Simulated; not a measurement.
# Pd4Sb4Se4, PBE: a self-consistent calculation at fixed positions

Program: an electronic-structure code (development build), plane waves with its own PAW datasets. The cell is a known structure type with other elements put in, then strained and with its atoms displaced. It was generated, and needn't be a real material.

## Input

Lengths are in Å, energies in eV and positions fractional. Keys for the starting density, mixing and convergence are left out.

```yaml
crystal:
  lattice:
    - [6.380099, 0.15225, -0.024008]
    - [0.15225, 6.583922, 0.083634]
    - [-0.024008, 0.083634, 6.292495]
  atoms:
    - { symbol: Pd, position: [0.017792, 0.984795, 0.009] }
    - { symbol: Pd, position: [0.495715, 0.982005, 0.485043] }
    - { symbol: Pd, position: [0.532046, 0.496724, 0.011188] }
    - { symbol: Pd, position: [0.997175, 0.488724, 0.527862] }
    - { symbol: Sb, position: [0.605109, 0.611496, 0.630479] }
    - { symbol: Sb, position: [0.879174, 0.382632, 0.126165] }
    - { symbol: Sb, position: [0.147121, 0.924027, 0.358606] }
    - { symbol: Sb, position: [0.338374, 0.11614, 0.879013] }
    - { symbol: Se, position: [0.380632, 0.387203, 0.370311] }
    - { symbol: Se, position: [0.154584, 0.631484, 0.898381] }
    - { symbol: Se, position: [0.866874, 0.102557, 0.64857] }
    - { symbol: Se, position: [0.633807, 0.906958, 0.155528] }
kpoints:
  mp_grid: { grid: [3, 3, 3], shift: [0.0, 0.0, 0.5] }
magnetization:
  spin_polarized: false
scf:
  occupations: { method: fermi_dirac }
  lower_state_search: "off"
hamiltonian:
  pseudopotentials: { kind: paw }
  xc: pbe
basis:
  ecutwfc: 420
```

## Result

- Free energy: -75707.9820 eV per cell, -6308.9985 eV per atom (its zero depends on the PAW datasets)
- Energy extrapolated to zero smearing: -75707.9005 eV per cell
- Valence electrons: 196
- k-points at the start of the run: 14
- Spin: not polarised

Electrons near each atom are the smooth valence density's integral over a sphere (radii in Å: Pd 1.40, Sb 1.40, Se 1.40). The spheres may overlap, only waves up to 11 Å⁻¹ are summed, and the values aren't ionic charges.

| Atom | Electrons |
|---|---|
| Pd 1 | 17.71 |
| Pd 2 | 17.58 |
| Pd 3 | 17.49 |
| Pd 4 | 17.19 |
| Sb 5 | 13.09 |
| Sb 6 | 13.08 |
| Sb 7 | 13.21 |
| Sb 8 | 13.07 |
| Se 9 | 14.97 |
| Se 10 | 14.96 |
| Se 11 | 14.95 |
| Se 12 | 15.06 |

Long-wave Fourier components of the smooth valence density, as its integral over the cell times exp(-iG·r), in electrons:

| h k l | d, Å | Re | Im |
|---|---|---|---|
| 0 1 0 | 6.577 | 4.35 | -0.64 |
| 1 0 0 | 6.375 | -2.00 | -3.45 |
| 0 0 1 | 6.291 | 2.85 | -3.88 |
| 1 1 0 | 4.689 | 5.53 | -5.34 |
| 0 1 1 | 4.607 | -1.53 | -1.16 |
| 1 0 -1 | 4.497 | 5.62 | -10.0 |
| 0 1 -1 | 4.487 | -0.04 | 8.41 |
| 1 -1 0 | 4.473 | 2.63 | 2.10 |
| 1 0 1 | 4.459 | 6.29 | 5.98 |
| 1 1 1 | 3.782 | 26.6 | 7.84 |
| 1 1 -1 | 3.737 | 24.6 | -3.13 |
| 1 -1 -1 | 3.687 | 20.9 | -6.53 |
| 1 -1 1 | 3.605 | 16.5 | -9.98 |
| 0 2 0 | 3.288 | 66.6 | 5.30 |

This state isn't known to be the ground state.
